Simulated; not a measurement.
# P2Ir4, a composed functional: a self-consistent calculation at fixed positions

Program: an electronic-structure code (development build), plane waves with its own PAW datasets. The cell is strained, with displaced atoms. It was generated, and needn't be a real material.

## Input

Lengths are in Å, energies in eV and positions fractional. Keys for the starting density, mixing and convergence are left out.

```yaml
crystal:
  lattice:
    - [-2.774981, 0.034732, 2.858651]
    - [2.817291, 0.038134, 2.90096]
    - [0.003402, 5.65538, 0.072867]
  atoms:
    - { symbol: P, position: [0.019665, 0.007754, 0.990251] }
    - { symbol: P, position: [0.480589, 0.512779, 0.498622] }
    - { symbol: Ir, position: [0.98751, 0.522151, 0.241148] }
    - { symbol: Ir, position: [0.488598, 0.986579, 0.747401] }
    - { symbol: Ir, position: [0.000491, 0.510719, 0.756458] }
    - { symbol: Ir, position: [0.479946, 0.023254, 0.254899] }
kpoints:
  mp_grid: { grid: [5, 5, 3], shift: [0.5, 0.5, 0.0] }
magnetization:
  spin_polarized: false
scf:
  occupations: { method: fermi_dirac }
  lower_state_search: "off"
hamiltonian:
  pseudopotentials: { kind: paw }
  xc: { exchange: r2scan, correlation: pbe }
basis:
  ecutwfc: 500
```

## Result

- Free energy: -49307.3753 eV per cell, -8217.8959 eV per atom (its zero depends on the PAW datasets)
- Energy extrapolated to zero smearing: -49307.3418 eV per cell
- Valence electrons: 78
- k-points at the start of the run: 38
- Spin: not polarised

Electrons near each atom are the smooth valence density's integral over a sphere (radii in Å: P 1.39, Ir 1.40). The spheres may overlap, only waves up to 11 Å⁻¹ are summed, and the values aren't ionic charges.

| Atom | Electrons |
|---|---|
| P 1 | 5.51 |
| P 2 | 5.40 |
| Ir 3 | 16.17 |
| Ir 4 | 16.24 |
| Ir 5 | 16.22 |
| Ir 6 | 16.17 |

Long-wave Fourier components of the smooth valence density, as its integral over the cell times exp(-iG·r), in electrons:

| h k l | d, Å | Re | Im |
|---|---|---|---|
| 0 0 1 | 5.654 | 0.71 | 0.20 |
| 0 1 0 | 4.042 | -0.02 | 1.91 |
| 1 0 0 | 3.982 | 0.10 | -2.23 |
| 0 1 1 | 3.317 | 0.86 | 0.02 |
| 1 0 1 | 3.282 | 5.91 | 0.22 |
| 0 1 -1 | 3.259 | 4.17 | -0.24 |
| 1 0 -1 | 3.230 | 5.12 | -0.01 |
| 1 1 0 | 2.879 | -35.0 | -0.27 |
| 0 0 2 | 2.827 | -34.4 | 0.23 |
| 1 -1 0 | 2.796 | -33.6 | -4.81 |
| 1 1 1 | 2.592 | 1.00 | -0.02 |
| 1 1 -1 | 2.539 | -1.83 | -0.31 |
| 1 -1 -1 | 2.507 | 3.15 | 0.09 |
| 1 -1 1 | 2.505 | -3.92 | -0.78 |

This state isn't known to be the ground state.
